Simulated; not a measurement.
# TmCl2, PBE +U: a self-consistent calculation at fixed positions

Program: an electronic-structure code (development build), plane waves with its own PAW datasets. The cell is a known structure type with other elements put in, at an estimated volume. It was generated, and needn't be a real material.

## Input

Lengths are in Å, energies in eV and positions fractional. Keys for the starting density, mixing and convergence are left out.

```yaml
crystal:
  lattice:
    - [0.0, 3.33400275, 3.33400275]
    - [3.33400275, 0.0, 3.33400275]
    - [3.33400275, 3.33400275, 0.0]
  atoms:
    - { symbol: Tm, position: [0.0, 0.0, 0.0], spin: 1.0 }
    - { symbol: Cl, position: [0.25, 0.25, 0.25] }
    - { symbol: Cl, position: [0.75, 0.75, 0.75] }
kpoints:
  mp_grid: { grid: [5, 5, 5], shift: [0.0, 0.0, 0.0] }
magnetization:
  spin_polarized: true
scf:
  occupations: { method: gaussian, width: 0.0374 }
hamiltonian:
  pseudopotentials: { kind: paw }
  xc: pbe
  hubbard:
    projectors: all-electron-ortho-atomic
    sites: [{ species: Tm, l: f, u_eff: 3.94 }]
basis:
  ecutwfc: 420
```

## Result

- Free energy: -15077.0641 eV per cell, -5025.6880 eV per atom (its zero depends on the PAW datasets)
- Energy extrapolated to zero smearing: -15077.0641 eV per cell
- Valence electrons: 37
- k-points at the start of the run: 10
- Spin: collinear
- Total spin moment of the cell: about 1.0 μB

Electrons near each atom are the smooth valence density's integral over a sphere (radii in Å: Tm 1.40, Cl 1.28). The spheres may overlap, only waves up to 11 Å⁻¹ are summed, and the values aren't ionic charges. The spin moments are the program's own, from other spheres that don't overlap.

| Atom | Electrons | Spin moment, μB |
|---|---|---|
| Tm 1 | 20.89 | 1.00 |
| Cl 2 | 6.29 | 0.00 |
| Cl 3 | 6.29 | 0.00 |

Eigenvalues of the Hubbard occupation matrices (spin up; spin down):

- Tm 1 4f: 1.00 1.00 1.00 1.00 1.00 1.00 1.00; 0.01 1.00 1.00 1.00 1.00 1.00 1.00

Long-wave Fourier components of the smooth valence density, as the integral over the cell of the density times exp(-iG·r), in electrons:

| h k l | d, Å | Re | Im |
|---|---|---|---|
| 0 1 0 | 3.850 | 17.9 | 0.00 |
| 1 0 0 | 3.850 | 17.9 | 0.00 |
| 0 0 1 | 3.850 | 17.9 | 0.00 |
| 1 1 1 | 3.850 | 17.9 | 0.00 |
| 1 1 0 | 3.334 | 8.65 | 0.00 |
| 0 1 1 | 3.334 | 8.65 | 0.00 |
| 1 0 1 | 3.334 | 8.65 | 0.00 |
| 1 -1 0 | 2.357 | 18.2 | 0.00 |
| 0 1 -1 | 2.357 | 18.2 | 0.00 |
| 1 0 -1 | 2.357 | 18.2 | 0.00 |
| 1 2 1 | 2.357 | 18.2 | 0.00 |
| 2 1 1 | 2.357 | 18.2 | 0.00 |
| 1 1 2 | 2.357 | 18.2 | 0.00 |
| 0 2 1 | 2.010 | 11.8 | 0.00 |

This state isn't known to be the ground state. An open f shell has many self-consistent states, and a run often ends in a higher one.
